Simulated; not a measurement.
# Ni2As2, r2SCAN +U with spin-orbit coupling: a self-consistent calculation at fixed positions

Program: an electronic-structure code (development build), plane waves with its own PAW datasets. The cell is a known structure type with other elements put in, then strained and with its atoms displaced. It was generated, and needn't be a real material.

## Input

Lengths are in Å, energies in eV and positions fractional. Keys for the starting density, mixing and convergence are left out.

```yaml
crystal:
  lattice:
    - [3.893255, -0.00682, -0.008124]
    - [-0.00682, 3.906909, -0.016377]
    - [-0.006045, -0.012186, 2.893877]
  atoms:
    - { symbol: Ni, position: [0.006814, 0.506512, 0.504864], spin: 2, spin_axis: [-0.00209, -0.00421, 0.99999] }
    - { symbol: Ni, position: [0.50479, 0.009085, 0.49038], spin: 2, spin_axis: [-0.00209, -0.00421, 0.99999] }
    - { symbol: As, position: [0.995739, 0.988435, 0.009963] }
    - { symbol: As, position: [0.522168, 0.50913, 0.994319] }
kpoints:
  mp_grid: { grid: [5, 5, 6], shift: [0.0, 0.0, 0.0] }
magnetization:
  noncollinear: true
  spin_orbit: true
scf:
  occupations: { method: cold, width: 0.273 }
hamiltonian:
  pseudopotentials: { kind: paw_fr }
  xc: r2scan
  hubbard:
    projectors: all-electron-ortho-atomic
    sites: [{ species: Ni, l: d, u: 2.48, j: 0.99 }]
basis:
  ecutwfc: 500
```

## Result

- Free energy: -21407.5541 eV per cell, -5351.8885 eV per atom (its zero depends on the PAW datasets)
- Energy extrapolated to zero smearing: -21407.5610 eV per cell
- Valence electrons: 66
- k-points at the start of the run: 150
- Spin: spinor wavefunctions, with every site's spin moment under 0.01 μB

Electrons near each atom are the smooth valence density's integral over a sphere (radii in Å: Ni 1.38, As 1.40). The spheres may overlap, only waves up to 11 Å⁻¹ are summed, and the values aren't ionic charges.

| Atom | Electrons |
|---|---|
| Ni 1 | 18.34 |
| Ni 2 | 18.33 |
| As 3 | 14.67 |
| As 4 | 14.66 |

Eigenvalues of the Hubbard occupation matrices (spin and orbital together):

- Ni 1 3d: 0.86 0.86 0.87 0.87 0.87 0.87 0.95 0.95 0.95 0.95
- Ni 2 3d: 0.86 0.86 0.87 0.87 0.87 0.87 0.94 0.94 0.95 0.95

Long-wave Fourier components of the smooth valence density, as the integral over the cell of the density times exp(-iG·r), in electrons:

| h k l | d, Å | Re | Im |
|---|---|---|---|
| 0 1 0 | 3.907 | -0.02 | 1.26 |
| 1 0 0 | 3.893 | 0.10 | 1.72 |
| 0 0 1 | 2.894 | -7.30 | -0.67 |
| 1 -1 0 | 2.763 | -7.32 | -1.56 |
| 1 1 0 | 2.753 | -7.41 | 1.33 |
| 0 1 -1 | 2.335 | 0.04 | 3.16 |
| 1 0 -1 | 2.327 | 0.04 | 1.22 |
| 1 0 1 | 2.318 | 0.06 | 1.78 |
| 0 1 1 | 2.316 | -0.03 | -0.65 |
| 1 1 -1 | 2.003 | 35.0 | -2.62 |
| 1 -1 1 | 2.001 | 35.3 | -0.51 |
| 1 -1 -1 | 1.995 | 35.3 | -0.76 |
| 1 1 1 | 1.986 | 35.0 | -2.35 |
| 0 2 0 | 1.953 | 34.4 | -1.83 |

This state isn't known to be the ground state.
